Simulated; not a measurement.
# CoS4Mo2, PBE: a self-consistent calculation at fixed positions

Program: an electronic-structure code (development build), plane waves with its own PAW datasets. The cell is strained, with displaced atoms. It was generated, and needn't be a real material.

## Input

Lengths are in Å, energies in eV and positions fractional. Keys for the starting density, mixing and convergence are left out.

```yaml
crystal:
  lattice:
    - [-0.080972, 3.275809, -0.005529]
    - [3.886373, -1.737906, 5.153453]
    - [2.741051, -0.061732, -4.988618]
  atoms:
    - { symbol: Co, position: [0.966963, 0.998566, 0.017102] }
    - { symbol: S, position: [0.336729, 0.753355, 0.077002] }
    - { symbol: S, position: [0.742843, 0.309316, 0.997776] }
    - { symbol: S, position: [0.095806, 0.217619, 0.474004] }
    - { symbol: S, position: [0.869408, 0.797591, 0.571969] }
    - { symbol: Mo, position: [0.240953, 0.554592, 0.320387] }
    - { symbol: Mo, position: [0.706503, 0.48577, 0.664289] }
kpoints:
  mp_grid: { grid: [6, 3, 4], shift: [0.0, 0.5, 0.5] }
magnetization:
  spin_polarized: false
scf:
  occupations: { method: gaussian, width: 0.2899 }
  lower_state_search: "off"
hamiltonian:
  pseudopotentials: { kind: paw }
  xc: pbe
basis:
  ecutwfc: 420
```

## Result

- Free energy: -18648.5174 eV per cell, -2664.0739 eV per atom (its zero depends on the PAW datasets)
- Energy extrapolated to zero smearing: -18648.4198 eV per cell
- Valence electrons: 69
- k-points at the start of the run: 36
- Spin: not polarised

Electrons near each atom are the smooth valence density's integral over a sphere (radii in Å: Co 1.39, S 1.32, Mo 1.40). The spheres may overlap, only waves up to 11 Å⁻¹ are summed, and the values aren't ionic charges.

| Atom | Electrons |
|---|---|
| Co 1 | 16.66 |
| S 2 | 5.54 |
| S 3 | 5.57 |
| S 4 | 5.63 |
| S 5 | 5.80 |
| Mo 6 | 13.31 |
| Mo 7 | 13.05 |

Long-wave Fourier components of the smooth valence density, as its integral over the cell times exp(-iG·r), in electrons:

| h k l | d, Å | Re | Im |
|---|---|---|---|
| 0 1 0 | 5.847 | -6.46 | 3.25 |
| 0 0 1 | 5.178 | 4.50 | -2.95 |
| 0 1 -1 | 5.054 | 17.8 | 0.60 |
| 0 1 1 | 3.262 | 21.3 | -1.70 |
| 1 -1 0 | 3.189 | 10.5 | 3.06 |
| 0 2 -1 | 3.170 | 12.8 | 2.96 |
| 1 0 0 | 3.116 | 13.4 | 3.23 |
| 0 2 0 | 2.923 | 17.0 | -0.97 |
| 1 0 -1 | 2.861 | 22.6 | 4.80 |
| 0 1 -2 | 2.844 | 17.5 | -0.83 |
| 1 -1 1 | 2.813 | 18.5 | 6.60 |
| 1 -1 -1 | 2.627 | -6.99 | -0.98 |
| 0 0 2 | 2.589 | 10.3 | -5.67 |
| 1 -2 0 | 2.563 | 16.1 | 3.85 |

This state isn't known to be the ground state.
